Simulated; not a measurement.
# Te6PdRe2, r2SCAN: a self-consistent calculation at fixed positions

Program: an electronic-structure code (development build), plane waves with its own PAW datasets. The cell is a known structure type with other elements put in, then strained and with its atoms displaced. It was generated, and needn't be a real material.

## Input

Lengths are in Å, energies in eV and positions fractional. Keys for the starting density, mixing and convergence are left out.

```yaml
crystal:
  lattice:
    - [-0.047873, 3.667185, -0.032093]
    - [6.642514, -1.919821, 0.045742]
    - [-1.835314, 1.944742, -10.157405]
  atoms:
    - { symbol: Te, position: [0.013479, 0.793809, 0.760651] }
    - { symbol: Te, position: [0.99983, 0.222269, 0.241292] }
    - { symbol: Pd, position: [0.000702, 0.003612, 0.999932] }
    - { symbol: Te, position: [0.776001, 0.685855, 0.128443] }
    - { symbol: Te, position: [0.218481, 0.313756, 0.872864] }
    - { symbol: Re, position: [0.328458, 0.923727, 0.289089] }
    - { symbol: Re, position: [0.663973, 0.080602, 0.705871] }
    - { symbol: Te, position: [0.334002, 0.226324, 0.543124] }
    - { symbol: Te, position: [0.641497, 0.788295, 0.456758] }
kpoints:
  mp_grid: { grid: [5, 3, 2], shift: [0.5, 0.0, 0.5] }
magnetization:
  spin_polarized: false
scf:
  occupations: { method: fermi_dirac, width: 0.0287 }
  lower_state_search: "off"
hamiltonian:
  pseudopotentials: { kind: paw }
  xc: r2scan
basis:
  ecutwfc: 500
```

## Result

- Free energy: -70715.0953 eV per cell, -7857.2328 eV per atom (its zero depends on the PAW datasets)
- Energy extrapolated to zero smearing: -70715.0774 eV per cell
- Valence electrons: 144
- k-points at the start of the run: 15
- Spin: not polarised

Electrons near each atom are the smooth valence density's integral over a sphere (radii in Å: Te 1.40, Pd 1.40, Re 1.40). The spheres may overlap, only waves up to 11 Å⁻¹ are summed, and the values aren't ionic charges.

| Atom | Electrons |
|---|---|
| Te 1 | 14.16 |
| Te 2 | 14.12 |
| Pd 3 | 17.35 |
| Te 4 | 14.12 |
| Te 5 | 14.12 |
| Re 6 | 13.52 |
| Re 7 | 13.55 |
| Te 8 | 14.08 |
| Te 9 | 14.09 |

Long-wave Fourier components of the smooth valence density, as its integral over the cell times exp(-iG·r), in electrons:

| h k l | d, Å | Re | Im |
|---|---|---|---|
| 0 0 1 | 10.132 | 3.67 | -0.21 |
| 0 1 0 | 6.509 | 39.9 | -1.25 |
| 0 1 -1 | 5.988 | -12.2 | -0.62 |
| 0 1 1 | 5.077 | 8.17 | 0.96 |
| 0 0 2 | 5.066 | -9.84 | -0.30 |
| 0 1 -2 | 4.400 | -5.27 | -0.68 |
| 0 1 2 | 3.689 | -0.91 | 0.01 |
| 1 -1 1 | 3.536 | 22.3 | -1.22 |
| 1 0 0 | 3.475 | 16.4 | -1.99 |
| 1 -1 0 | 3.458 | 32.6 | 1.73 |
| 1 0 1 | 3.438 | 34.9 | 0.78 |
| 0 0 3 | 3.377 | -7.32 | 0.87 |
| 0 2 -1 | 3.275 | 19.5 | -2.04 |
| 0 2 0 | 3.255 | -28.0 | 2.63 |

This state isn't known to be the ground state.
